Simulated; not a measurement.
# Si2Ni4, r2SCAN with spin-orbit coupling: a self-consistent calculation at fixed positions

Program: an electronic-structure code (development build), plane waves with its own PAW datasets. The cell is strained, with displaced atoms. It was generated, and needn't be a real material.

## Input

Lengths are in Å, energies in eV and positions fractional. Keys for the starting density, mixing and convergence are left out.

```yaml
crystal:
  lattice:
    - [1.763381, 3.265651, -0.043511]
    - [-1.92882, 3.361168, 0.010734]
    - [-0.069971, -0.02441, 4.917817]
  atoms:
    - { symbol: Si, position: [0.370625, 0.283683, 0.738305] }
    - { symbol: Si, position: [0.648258, 0.724201, 0.272463] }
    - { symbol: Ni, position: [0.990661, 0.993796, 0.998197], spin: 2, spin_axis: [-0.01423, -0.00496, 0.99989] }
    - { symbol: Ni, position: [0.986084, 0.019664, 0.490883], spin: 2, spin_axis: [-0.01423, -0.00496, 0.99989] }
    - { symbol: Ni, position: [0.33707, 0.365659, 0.230508], spin: 2, spin_axis: [-0.01423, -0.00496, 0.99989] }
    - { symbol: Ni, position: [0.640327, 0.715831, 0.71597], spin: 2, spin_axis: [-0.01423, -0.00496, 0.99989] }
kpoints:
  mp_grid: { grid: [6, 6, 4], shift: [0.5, 0.0, 0.5] }
magnetization:
  noncollinear: true
  spin_orbit: true
scf:
  occupations: { method: fermi_dirac, width: 0.0622 }
hamiltonian:
  pseudopotentials: { kind: paw_fr }
  xc: r2scan
basis:
  ecutwfc: 500
```

## Result

- Free energy: -24654.0885 eV per cell, -4109.0148 eV per atom (its zero depends on the PAW datasets)
- Energy extrapolated to zero smearing: -24654.0694 eV per cell
- Valence electrons: 80
- k-points at the start of the run: 144
- Spin: spinor wavefunctions, with every site's spin moment under 0.01 μB

Electrons near each atom are the smooth valence density's integral over a sphere (radii in Å: Si 1.40, Ni 1.38). The spheres may overlap, only waves up to 11 Å⁻¹ are summed, and the values aren't ionic charges.

| Atom | Electrons |
|---|---|
| Si 1 | 4.63 |
| Si 2 | 4.38 |
| Ni 3 | 18.30 |
| Ni 4 | 18.51 |
| Ni 5 | 18.66 |
| Ni 6 | 18.79 |

Long-wave Fourier components of the smooth valence density, as its integral over the cell times exp(-iG·r), in electrons:

| h k l | d, Å | Re | Im |
|---|---|---|---|
| 0 0 1 | 4.916 | -1.97 | -0.97 |
| 1 1 0 | 3.310 | 13.7 | 3.48 |
| 0 1 0 | 3.294 | 15.4 | 2.11 |
| 1 0 0 | 3.154 | 10.1 | 1.01 |
| 0 1 1 | 2.763 | -21.1 | 3.46 |
| 1 1 -1 | 2.760 | -19.8 | 10.2 |
| 1 1 1 | 2.732 | 22.5 | 0.89 |
| 0 1 -1 | 2.711 | 20.3 | -7.16 |
| 1 0 -1 | 2.692 | 20.6 | -1.86 |
| 1 0 1 | 2.619 | -18.2 | -5.86 |
| 0 0 2 | 2.458 | 0.38 | -6.31 |
| 0 1 2 | 1.990 | 31.8 | 1.43 |
| 1 1 -2 | 1.984 | 30.5 | -6.43 |
| 1 0 -2 | 1.968 | 30.7 | -2.63 |

This state isn't known to be the ground state.
